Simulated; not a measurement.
# AsBO4, PBE: a self-consistent calculation at fixed positions

Program: an electronic-structure code (development build), plane waves with its own PAW datasets. The cell is disordered. It was generated, and needn't be a real material.

## Input

Lengths are in Å, energies in eV and positions fractional. Keys for the starting density, mixing and convergence are left out.

```yaml
crystal:
  lattice:
    - [4.562724, 0.420433, -0.572769]
    - [-0.379003, 3.557099, 0.043118]
    - [0.713991, -0.304368, 4.51625]
  atoms:
    - { symbol: As, position: [0.657945, 0.922834, 0.57858] }
    - { symbol: B, position: [0.058383, 0.439072, 0.68943] }
    - { symbol: O, position: [0.385647, 0.390136, 0.329237] }
    - { symbol: O, position: [0.861258, 0.539852, 0.138394] }
    - { symbol: O, position: [0.159224, 0.891394, 0.365519] }
    - { symbol: O, position: [0.477979, 0.452126, 0.906476] }
kpoints:
  mp_grid: { grid: [4, 5, 4], shift: [0.5, 0.0, 0.0] }
magnetization:
  spin_polarized: false
scf:
  occupations: { method: fermi_dirac }
  lower_state_search: "off"
hamiltonian:
  pseudopotentials: { kind: paw }
  xc: pbe
basis:
  ecutwfc: 420
```

## Result

- Free energy: -7263.9782 eV per cell, -1210.6630 eV per atom (its zero depends on the PAW datasets)
- Energy extrapolated to zero smearing: -7263.9102 eV per cell
- Valence electrons: 42
- k-points at the start of the run: 40
- Spin: not polarised

Electrons near each atom are the smooth valence density's integral over a sphere (radii in Å: As 1.40, B 1.15, O 0.95). The spheres may overlap, only waves up to 11 Å⁻¹ are summed, and the values aren't ionic charges.

| Atom | Electrons |
|---|---|
| As 1 | 13.34 |
| B 2 | 1.93 |
| O 3 | 5.26 |
| O 4 | 5.23 |
| O 5 | 5.25 |
| O 6 | 5.28 |

Long-wave Fourier components of the smooth valence density, as its integral over the cell times exp(-iG·r), in electrons:

| h k l | d, Å | Re | Im |
|---|---|---|---|
| 1 0 0 | 4.616 | -7.71 | 4.97 |
| 0 0 1 | 4.570 | -9.51 | -2.10 |
| 0 1 0 | 3.568 | -0.87 | 4.21 |
| 1 0 1 | 3.288 | -3.50 | -7.03 |
| 1 0 -1 | 3.208 | 8.79 | 3.33 |
| 0 1 -1 | 2.913 | -13.1 | -8.99 |
| 1 -1 0 | 2.842 | 4.36 | 1.71 |
| 1 1 0 | 2.804 | -4.20 | 6.56 |
| 0 1 1 | 2.721 | -13.8 | -0.17 |
| 1 -1 1 | 2.494 | -7.94 | -8.54 |
| 1 1 -1 | 2.434 | 7.11 | -1.51 |
| 1 1 1 | 2.348 | 2.70 | -7.51 |
| 1 -1 -1 | 2.340 | 10.1 | -7.08 |
| 2 0 0 | 2.308 | -1.06 | -3.08 |

This state isn't known to be the ground state.
